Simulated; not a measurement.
# Pd3Sm, BLYP: a self-consistent calculation at fixed positions

Program: an electronic-structure code (development build), plane waves with its own PAW datasets. The cell is a known structure type with other elements put in, at an estimated volume. It was generated, and needn't be a real material.

## Input

Lengths are in Å, energies in eV and positions fractional. Keys for the starting density, mixing and convergence are left out.

```yaml
crystal:
  lattice:
    - [4.017193, 0.0, 0.0]
    - [0.0, 4.017193, 0.0]
    - [0.0, 0.0, 4.017193]
  atoms:
    - { symbol: Pd, position: [0.0, 0.5, 0.5] }
    - { symbol: Pd, position: [0.5, 0.0, 0.5] }
    - { symbol: Pd, position: [0.5, 0.5, 0.0] }
    - { symbol: Sm, position: [0.0, 0.0, 0.0] }
kpoints:
  mp_grid: { grid: [5, 5, 5], shift: [0.0, 0.0, 0.0] }
magnetization:
  spin_polarized: false
scf:
  occupations: { method: fermi_dirac }
  lower_state_search: "off"
hamiltonian:
  pseudopotentials: { kind: paw }
  xc: blyp
basis:
  ecutwfc: 420
```

## Result

- Free energy: -29225.9553 eV per cell, -7306.4888 eV per atom (its zero depends on the PAW datasets)
- Energy extrapolated to zero smearing: -29225.5524 eV per cell
- Valence electrons: 70
- k-points at the start of the run: 10
- Spin: not polarised

Electrons near each atom are the smooth valence density's integral over a sphere (radii in Å: Pd 1.40, Sm 1.40). The spheres may overlap, only waves up to 11 Å⁻¹ are summed, and the values aren't ionic charges.

| Atom | Electrons |
|---|---|
| Pd 1 | 17.50 |
| Pd 2 | 17.50 |
| Pd 3 | 17.50 |
| Sm 4 | 14.04 |

Long-wave Fourier components of the smooth valence density, as its integral over the cell times exp(-iG·r), in electrons:

| h k l | d, Å | Re | Im |
|---|---|---|---|
| 0 0 1 | 4.017 | -3.03 | 0.00 |
| 0 1 0 | 4.017 | -3.03 | 0.00 |
| 1 0 0 | 4.017 | -3.03 | 0.00 |
| 0 1 1 | 2.841 | -2.97 | 0.00 |
| 0 1 -1 | 2.841 | -2.97 | 0.00 |
| 1 0 1 | 2.841 | -2.97 | 0.00 |
| 1 0 -1 | 2.841 | -2.97 | 0.00 |
| 1 1 0 | 2.841 | -2.97 | 0.00 |
| 1 -1 0 | 2.841 | -2.97 | 0.00 |
| 1 1 1 | 2.319 | 33.5 | 0.00 |
| 1 1 -1 | 2.319 | 33.5 | 0.00 |
| 1 -1 1 | 2.319 | 33.5 | 0.00 |
| 1 -1 -1 | 2.319 | 33.5 | 0.00 |
| 0 0 2 | 2.009 | 27.4 | 0.00 |

A later search on this cell and these settings reached a state 16 meV per atom lower, so the state above isn't the ground state.
